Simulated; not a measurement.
# La4Ag2, r2SCAN: a self-consistent calculation at fixed positions

Program: an electronic-structure code (development build), plane waves with its own PAW datasets. The cell is a known structure type with other elements put in, at an estimated volume. It was generated, and needn't be a real material.

## Input

Lengths are in Å, energies in eV and positions fractional. Keys for the starting density, mixing and convergence are left out.

```yaml
crystal:
  lattice:
    - [0.0, 0.0, 6.010652]
    - [3.903736, -3.903736, 3.005326]
    - [3.903736, 3.903736, -3.005326]
  atoms:
    - { symbol: La, position: [0.6585, 0.5, 0.817] }
    - { symbol: La, position: [0.1585, 0.183, 0.5] }
    - { symbol: La, position: [0.3415, 0.5, 0.183] }
    - { symbol: La, position: [0.8415, 0.817, 0.5] }
    - { symbol: Ag, position: [0.25, 0.0, 0.0] }
    - { symbol: Ag, position: [0.75, 0.0, 0.0] }
kpoints:
  mp_grid: { grid: [4, 3, 3], shift: [0.0, 0.0, 0.0] }
magnetization:
  spin_polarized: false
scf:
  occupations: { method: fermi_dirac }
  lower_state_search: "off"
hamiltonian:
  pseudopotentials: { kind: paw }
  xc: r2scan
basis:
  ecutwfc: 500
```

## Result

- Free energy: -40267.6054 eV per cell, -6711.2676 eV per atom (its zero depends on the PAW datasets)
- Energy extrapolated to zero smearing: -40267.4691 eV per cell
- Valence electrons: 82
- k-points at the start of the run: 14
- Spin: not polarised

Electrons near each atom are the smooth valence density's integral over a sphere (radii in Å: La 1.40, Ag 1.40). The spheres may overlap, only waves up to 11 Å⁻¹ are summed, and the values aren't ionic charges.

| Atom | Electrons |
|---|---|
| La 1 | 8.23 |
| La 2 | 8.23 |
| La 3 | 8.23 |
| La 4 | 8.23 |
| Ag 5 | 18.13 |
| Ag 6 | 18.13 |

Long-wave Fourier components of the smooth valence density, as its integral over the cell times exp(-iG·r), in electrons:

| h k l | d, Å | Re | Im |
|---|---|---|---|
| 0 0 1 | 5.521 | 24.1 | 0.00 |
| 0 1 0 | 5.521 | 24.1 | 0.00 |
| 0 1 1 | 3.904 | 20.2 | 0.00 |
| 0 1 -1 | 3.904 | 20.2 | 0.00 |
| 1 0 1 | 3.019 | -12.1 | 0.00 |
| 1 0 -2 | 3.019 | 12.1 | 0.00 |
| 1 1 1 | 3.019 | 12.1 | 0.00 |
| 1 1 -2 | 3.019 | -12.1 | 0.00 |
| 1 2 0 | 3.019 | -12.1 | 0.00 |
| 1 2 -1 | 3.019 | 12.1 | 0.00 |
| 1 -1 0 | 3.019 | 12.1 | 0.00 |
| 1 -1 -1 | 3.019 | -12.1 | 0.00 |
| 2 1 -1 | 3.005 | -9.55 | 0.00 |
| 0 0 2 | 2.760 | 26.0 | 0.00 |

This state isn't known to be the ground state.
